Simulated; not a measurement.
# Al2O4H4B2PdRh3, a composed functional: a self-consistent calculation at fixed positions

Program: an electronic-structure code (development build), plane waves with its own PAW datasets. The cell is a stack of two films. It was generated, and needn't be a real material.

## Input

Lengths are in Å, energies in eV and positions fractional. Keys for the starting density, mixing and convergence are left out.

```yaml
crystal:
  lattice:
    - [2.996729, 0.032463, -0.067373]
    - [-0.807677, -6.121079, 0.064395]
    - [-0.187991, -0.06292, 8.120022]
  atoms:
    - { symbol: Al, position: [0.369377, 0.36594, 0.17788] }
    - { symbol: Al, position: [0.039421, 0.697737, 0.284744] }
    - { symbol: O, position: [0.954946, 0.524195, 0.08245] }
    - { symbol: O, position: [0.464126, 0.543661, 0.378788] }
    - { symbol: O, position: [0.791807, 0.224059, 0.268116] }
    - { symbol: O, position: [0.604373, 0.845484, 0.192214] }
    - { symbol: H, position: [0.728444, 0.093621, 0.263484] }
    - { symbol: H, position: [0.650455, 0.898617, 0.065096] }
    - { symbol: H, position: [0.687171, 0.972653, 0.198755] }
    - { symbol: H, position: [0.791656, 0.169728, 0.394553] }
    - { symbol: B, position: [0.28567, 0.59024, 0.711063] }
    - { symbol: B, position: [0.295956, 0.089024, 0.859258] }
    - { symbol: Pd, position: [0.282954, 0.10241, 0.558707] }
    - { symbol: Rh, position: [0.78564, 0.846343, 0.783901] }
    - { symbol: Rh, position: [0.769147, 0.590174, 0.555218] }
    - { symbol: Rh, position: [0.78778, 0.343954, 0.782498] }
kpoints:
  mp_grid: { grid: [6, 3, 3], shift: [0.5, 0.5, 0.0] }
magnetization:
  spin_polarized: false
scf:
  occupations: { method: fermi_dirac }
  lower_state_search: "off"
hamiltonian:
  pseudopotentials: { kind: paw }
  xc: { exchange: rpw86, correlation: vwn5 }
basis:
  ecutwfc: 420
```

## Result

- Free energy: -30389.3863 eV per cell, -1899.3366 eV per atom (its zero depends on the PAW datasets)
- Energy extrapolated to zero smearing: -30389.3022 eV per cell
- Valence electrons: 109
- k-points at the start of the run: 27
- Spin: not polarised

Electrons near each atom are the smooth valence density's integral over a sphere (radii in Å: Al 1.40, O 0.95, H 0.66, B 1.15, Pd 1.40, Rh 1.40). The spheres may overlap, only waves up to 11 Å⁻¹ are summed, and the values aren't ionic charges.

| Atom | Electrons |
|---|---|
| Al 1 | 3.58 |
| Al 2 | 3.69 |
| O 3 | 5.81 |
| O 4 | 6.17 |
| O 5 | 6.33 |
| O 6 | 6.30 |
| H 7 | 1.75 |
| H 8 | 0.82 |
| H 9 | 1.79 |
| H 10 | 0.90 |
| B 11 | 3.47 |
| B 12 | 2.81 |
| Pd 13 | 17.35 |
| Rh 14 | 16.54 |
| Rh 15 | 17.80 |
| Rh 16 | 16.59 |

Long-wave Fourier components of the smooth valence density, as its integral over the cell times exp(-iG·r), in electrons:

| h k l | d, Å | Re | Im |
|---|---|---|---|
| 0 0 1 | 8.113 | -20.0 | 22.4 |
| 0 1 0 | 6.112 | -5.91 | -0.31 |
| 0 1 1 | 4.917 | 2.46 | 4.77 |
| 0 1 -1 | 4.847 | 0.92 | 0.15 |
| 0 0 2 | 4.056 | -13.3 | -8.25 |
| 0 1 2 | 3.403 | -1.28 | 0.60 |
| 0 1 -2 | 3.357 | -7.61 | 1.20 |
| 0 2 0 | 3.056 | 3.65 | -4.63 |
| 1 0 0 | 2.965 | 0.47 | 26.1 |
| 0 2 1 | 2.874 | -16.8 | 22.5 |
| 0 2 -1 | 2.846 | 2.90 | 28.6 |
| 1 -1 0 | 2.829 | 4.31 | -11.2 |
| 1 0 -1 | 2.824 | 15.6 | -0.12 |
| 1 0 1 | 2.747 | -2.52 | 13.0 |

This state isn't known to be the ground state.
